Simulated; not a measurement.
# Os8Se16, r2SCAN: a self-consistent calculation at fixed positions

Program: an electronic-structure code (development build), plane waves with its own PAW datasets. The cell is disordered. It was generated, and needn't be a real material.

## Input

Lengths are in Å, energies in eV and positions fractional. Keys for the starting density, mixing and convergence are left out.

```yaml
crystal:
  lattice:
    - [8.094837, -0.611846, 0.570499]
    - [-0.344259, 7.110018, 0.009416]
    - [0.939722, -0.921367, 8.635629]
  atoms:
    - { symbol: Os, position: [0.088011, 0.703024, 0.608564] }
    - { symbol: Os, position: [0.619142, 0.840762, 0.813924] }
    - { symbol: Os, position: [0.594636, 0.291962, 0.465582] }
    - { symbol: Os, position: [0.896442, 0.438118, 0.266186] }
    - { symbol: Os, position: [0.89028, 0.013078, 0.329077] }
    - { symbol: Os, position: [0.170074, 0.350182, 0.016383] }
    - { symbol: Os, position: [0.250466, 0.741358, 0.903019] }
    - { symbol: Os, position: [0.446826, 0.923678, 0.562925] }
    - { symbol: Se, position: [0.53594, 0.202223, 0.926343] }
    - { symbol: Se, position: [0.237348, 0.694571, 0.222298] }
    - { symbol: Se, position: [0.904049, 0.650766, 0.911091] }
    - { symbol: Se, position: [0.363377, 0.391304, 0.727282] }
    - { symbol: Se, position: [0.388372, 0.295347, 0.213485] }
    - { symbol: Se, position: [0.790269, 0.134667, 0.645012] }
    - { symbol: Se, position: [0.74401, 0.684745, 0.509565] }
    - { symbol: Se, position: [0.487989, 0.561275, 0.016121] }
    - { symbol: Se, position: [0.904161, 0.023197, 0.977427] }
    - { symbol: Se, position: [0.643353, 0.726248, 0.244679] }
    - { symbol: Se, position: [0.220823, 0.029793, 0.386694] }
    - { symbol: Se, position: [0.175155, 0.059837, 0.765996] }
    - { symbol: Se, position: [0.38053, 0.559171, 0.440791] }
    - { symbol: Se, position: [0.62913, 0.075847, 0.175843] }
    - { symbol: Se, position: [0.68615, 0.46707, 0.745196] }
    - { symbol: Se, position: [0.098455, 0.306331, 0.588436] }
kpoints:
  mp_grid: { grid: [3, 3, 2], shift: [0.5, 0.5, 0.5] }
magnetization:
  spin_polarized: false
scf:
  occupations: { method: fermi_dirac }
  lower_state_search: "off"
hamiltonian:
  pseudopotentials: { kind: paw }
  xc: r2scan
basis:
  ecutwfc: 500
```

## Result

- Free energy: -178797.2010 eV per cell, -7449.8834 eV per atom (its zero depends on the PAW datasets)
- Energy extrapolated to zero smearing: -178796.7619 eV per cell
- Valence electrons: 384
- k-points at the start of the run: 9
- Spin: not polarised

Electrons near each atom are the smooth valence density's integral over a sphere (radii in Å: Os 1.40, Se 1.40). The spheres may overlap, only waves up to 11 Å⁻¹ are summed, and the values aren't ionic charges.

| Atom | Electrons |
|---|---|
| Os 1 | 14.35 |
| Os 2 | 14.49 |
| Os 3 | 14.51 |
| Os 4 | 14.29 |
| Os 5 | 14.34 |
| Os 6 | 14.44 |
| Os 7 | 14.35 |
| Os 8 | 14.42 |
| Se 9 | 15.02 |
| Se 10 | 14.90 |
| Se 11 | 14.87 |
| Se 12 | 15.03 |
| Se 13 | 15.11 |
| Se 14 | 14.95 |
| Se 15 | 14.95 |
| Se 16 | 15.14 |
| Se 17 | 14.90 |
| Se 18 | 14.95 |
| Se 19 | 14.93 |
| Se 20 | 15.02 |
| Se 21 | 15.04 |
| Se 22 | 14.96 |
| Se 23 | 15.15 |
| Se 24 | 14.98 |

Long-wave Fourier components of the smooth valence density, as the integral over the cell of the density times exp(-iG·r), in electrons:

| h k l | d, Å | Re | Im |
|---|---|---|---|
| 0 0 1 | 8.552 | -9.61 | 12.4 |
| 1 0 0 | 7.954 | -30.5 | -1.50 |
| 0 1 0 | 7.036 | -9.78 | -3.01 |
| 1 0 1 | 6.403 | -0.50 | 6.05 |
| 0 1 -1 | 5.687 | -6.49 | 3.62 |
| 1 -1 0 | 5.570 | 23.2 | 8.60 |
| 1 0 -1 | 5.378 | -5.41 | -8.63 |
| 0 1 1 | 5.211 | -2.73 | 2.56 |
| 1 -1 1 | 5.139 | 20.6 | 12.6 |
| 1 1 0 | 5.014 | 11.6 | 21.0 |
| 1 1 1 | 4.415 | 8.24 | 24.9 |
| 1 -1 -1 | 4.305 | -9.78 | 3.05 |
| 0 0 2 | 4.276 | -6.10 | 10.2 |
| 1 1 -1 | 4.242 | -8.85 | 28.4 |

This state isn't known to be the ground state.
